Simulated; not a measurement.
# Zn2EuAs2, r2SCAN: a self-consistent calculation at fixed positions

Program: an electronic-structure code (development build), plane waves with its own PAW datasets. The cell is a known structure type with other elements put in, then strained and with its atoms displaced. It was generated, and needn't be a real material.

## Input

Lengths are in Å, energies in eV and positions fractional. Keys for the starting density, mixing and convergence are left out.

```yaml
crystal:
  lattice:
    - [2.114772, 3.747477, 0.0177]
    - [-2.155413, 3.770942, 0.063477]
    - [-0.078493, 0.080362, 7.113209]
  atoms:
    - { symbol: Zn, position: [0.301666, 0.336829, 0.593814] }
    - { symbol: Zn, position: [0.628356, 0.761007, 0.414473] }
    - { symbol: Eu, position: [0.965199, 0.993477, 0.018163] }
    - { symbol: As, position: [0.355975, 0.323311, 0.234643] }
    - { symbol: As, position: [0.60831, 0.661426, 0.724132] }
kpoints:
  mp_grid: { grid: [5, 5, 3], shift: [0.5, 0.0, 0.5] }
magnetization:
  spin_polarized: false
scf:
  occupations: { method: fermi_dirac }
  lower_state_search: standard
hamiltonian:
  pseudopotentials: { kind: paw }
  xc: r2scan
basis:
  ecutwfc: 500
```

## Result

- Free energy: -25156.2849 eV per cell, -5031.2570 eV per atom (its zero depends on the PAW datasets)
- Energy extrapolated to zero smearing: -25156.2060 eV per cell
- Valence electrons: 71
- k-points at the start of the run: 38
- Spin: not polarised

Electrons near each atom are the smooth valence density's integral over a sphere (radii in Å: Zn 1.40, Eu 1.40, As 1.40). The spheres may overlap, only waves up to 11 Å⁻¹ are summed, and the values aren't ionic charges.

| Atom | Electrons |
|---|---|
| Zn 1 | 11.24 |
| Zn 2 | 11.41 |
| Eu 3 | 14.77 |
| As 4 | 14.27 |
| As 5 | 14.26 |

Long-wave Fourier components of the smooth valence density, as the integral over the cell of the density times exp(-iG·r), in electrons:

| h k l | d, Å | Re | Im |
|---|---|---|---|
| 0 0 1 | 7.111 | -4.80 | -1.36 |
| 1 1 0 | 3.758 | -8.54 | 3.08 |
| 0 1 0 | 3.729 | -3.97 | 1.21 |
| 1 0 0 | 3.696 | -14.3 | -1.44 |
| 0 0 2 | 3.555 | -3.06 | -8.73 |
| 1 1 1 | 3.353 | 34.5 | 7.07 |
| 0 1 1 | 3.344 | 4.31 | -8.23 |
| 1 1 -1 | 3.293 | 6.51 | 2.15 |
| 1 0 -1 | 3.290 | 25.3 | 3.04 |
| 1 0 1 | 3.269 | 11.5 | 0.60 |
| 0 1 -1 | 3.263 | 23.7 | 1.61 |
| 0 1 2 | 2.612 | 3.55 | 6.80 |
| 1 1 2 | 2.611 | 17.2 | 1.12 |
| 1 0 -2 | 2.572 | 27.3 | 4.11 |

This state isn't known to be the ground state. Spin polarisation was switched off, and a magnetic state may lie much lower.
